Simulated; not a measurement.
# Ca2, PBE: a self-consistent calculation at fixed positions

Program: an electronic-structure code (development build), plane waves with its own PAW datasets. The cell is a known structure type with other elements put in, at an estimated volume. It was generated, and needn't be a real material.

## Input

Lengths are in Å, energies in eV and positions fractional. Keys for the starting density, mixing and convergence are left out.

```yaml
crystal:
  lattice:
    - [3.538468, 0.0, 0.0]
    - [-1.769234, 3.064404, 0.0]
    - [0.0, 0.0, 5.627487]
  atoms:
    - { symbol: Ca, position: [0.33333, 0.66667, 0.25] }
    - { symbol: Ca, position: [0.66666, 0.33333, 0.75] }
kpoints:
  mp_grid: { grid: [6, 6, 3], shift: [0.0, 0.0, 0.0] }
magnetization:
  spin_polarized: false
scf:
  occupations: { method: methfessel_paxton, width: 0.0358 }
  lower_state_search: "off"
hamiltonian:
  pseudopotentials: { kind: paw }
  xc: pbe
basis:
  ecutwfc: 420
```

## Result

- Free energy: -3633.0950 eV per cell, -1816.5475 eV per atom (its zero depends on the PAW datasets)
- Energy extrapolated to zero smearing: -3633.0952 eV per cell
- Valence electrons: 20
- k-points at the start of the run: 14
- Spin: not polarised

Electrons near each atom are the smooth valence density's integral over a sphere (radii in Å: Ca 1.40). The spheres may overlap, only waves up to 11 Å⁻¹ are summed, and the values aren't ionic charges.

| Atom | Electrons |
|---|---|
| Ca 1 | 8.51 |
| Ca 2 | 8.51 |

Long-wave Fourier components of the smooth valence density, as its integral over the cell times exp(-iG·r), in electrons:

| h k l | d, Å | Re | Im |
|---|---|---|---|
| 0 1 0 | 3.064 | -5.55 | 0.00 |
| 1 0 0 | 3.064 | -5.55 | 0.00 |
| 1 -1 0 | 3.064 | -5.55 | 0.00 |
| 0 0 2 | 2.814 | -10.5 | 0.00 |
| 0 1 1 | 2.691 | 8.82 | 0.00 |
| 0 1 -1 | 2.691 | -8.82 | 0.00 |
| 1 0 1 | 2.691 | -8.82 | 0.00 |
| 1 0 -1 | 2.691 | 8.82 | 0.00 |
| 1 -1 1 | 2.691 | 8.82 | 0.00 |
| 1 -1 -1 | 2.691 | -8.82 | 0.00 |
| 0 1 2 | 2.073 | 3.83 | 0.00 |
| 0 1 -2 | 2.073 | 3.83 | 0.00 |
| 1 0 2 | 2.073 | 3.83 | 0.00 |
| 1 0 -2 | 2.073 | 3.83 | 0.00 |

This state isn't known to be the ground state.
